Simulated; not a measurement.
# LaB6, PBE: a self-consistent calculation at fixed positions

Program: an electronic-structure code (development build), plane waves with its own PAW datasets. The cell matches entry 2104736 of the Crystallography Open Database, at 1.040 times its volume per atom.

## Input

Lengths are in Å, energies in eV and positions fractional. Keys for the starting density, mixing and convergence are left out.

```yaml
crystal:
  lattice:
    - [4.212077, 0.0, 0.0]
    - [0.0, 4.212077, 0.0]
    - [0.0, 0.0, 4.212077]
  atoms:
    - { symbol: La, position: [0.0, 0.0, 0.0] }
    - { symbol: B, position: [0.19853, 0.5, 0.5] }
    - { symbol: B, position: [0.5, 0.19853, 0.5] }
    - { symbol: B, position: [0.80147, 0.5, 0.5] }
    - { symbol: B, position: [0.5, 0.80147, 0.5] }
    - { symbol: B, position: [0.5, 0.5, 0.19853] }
    - { symbol: B, position: [0.5, 0.5, 0.80147] }
kpoints:
  mp_grid: { grid: [4, 4, 4], shift: [0.0, 0.0, 0.0] }
magnetization:
  spin_polarized: false
scf:
  occupations: { method: gaussian, width: 0.0343 }
  lower_state_search: "off"
hamiltonian:
  pseudopotentials: { kind: paw }
  xc: pbe
basis:
  ecutwfc: 420
```

## Result

- Free energy: -7189.3768 eV per cell, -1027.0538 eV per atom (its zero depends on the PAW datasets)
- Energy extrapolated to zero smearing: -7189.3761 eV per cell
- Valence electrons: 29
- k-points at the start of the run: 10
- Spin: not polarised

Electrons near each atom are the smooth valence density's integral over a sphere (radii in Å: La 1.40, B 1.15). The spheres may overlap, only waves up to 11 Å⁻¹ are summed, and the values aren't ionic charges.

| Atom | Electrons |
|---|---|
| La 1 | 8.17 |
| B 2 | 3.46 |
| B 3 | 3.46 |
| B 4 | 3.46 |
| B 5 | 3.46 |
| B 6 | 3.46 |
| B 7 | 3.46 |

Long-wave Fourier components of the smooth valence density, as its integral over the cell times exp(-iG·r), in electrons:

| h k l | d, Å | Re | Im |
|---|---|---|---|
| 0 0 1 | 4.212 | -0.66 | 0.00 |
| 0 1 0 | 4.212 | -0.66 | 0.00 |
| 1 0 0 | 4.212 | -0.66 | 0.00 |
| 0 1 1 | 2.978 | 4.90 | 0.00 |
| 0 1 -1 | 2.978 | 4.90 | 0.00 |
| 1 0 1 | 2.978 | 4.90 | 0.00 |
| 1 0 -1 | 2.978 | 4.90 | 0.00 |
| 1 1 0 | 2.978 | 4.90 | 0.00 |
| 1 -1 0 | 2.978 | 4.90 | 0.00 |
| 1 1 1 | 2.432 | 4.52 | 0.00 |
| 1 1 -1 | 2.432 | 4.52 | 0.00 |
| 1 -1 1 | 2.432 | 4.52 | 0.00 |
| 1 -1 -1 | 2.432 | 4.52 | 0.00 |
| 0 0 2 | 2.106 | 3.28 | 0.00 |

This state isn't known to be the ground state.
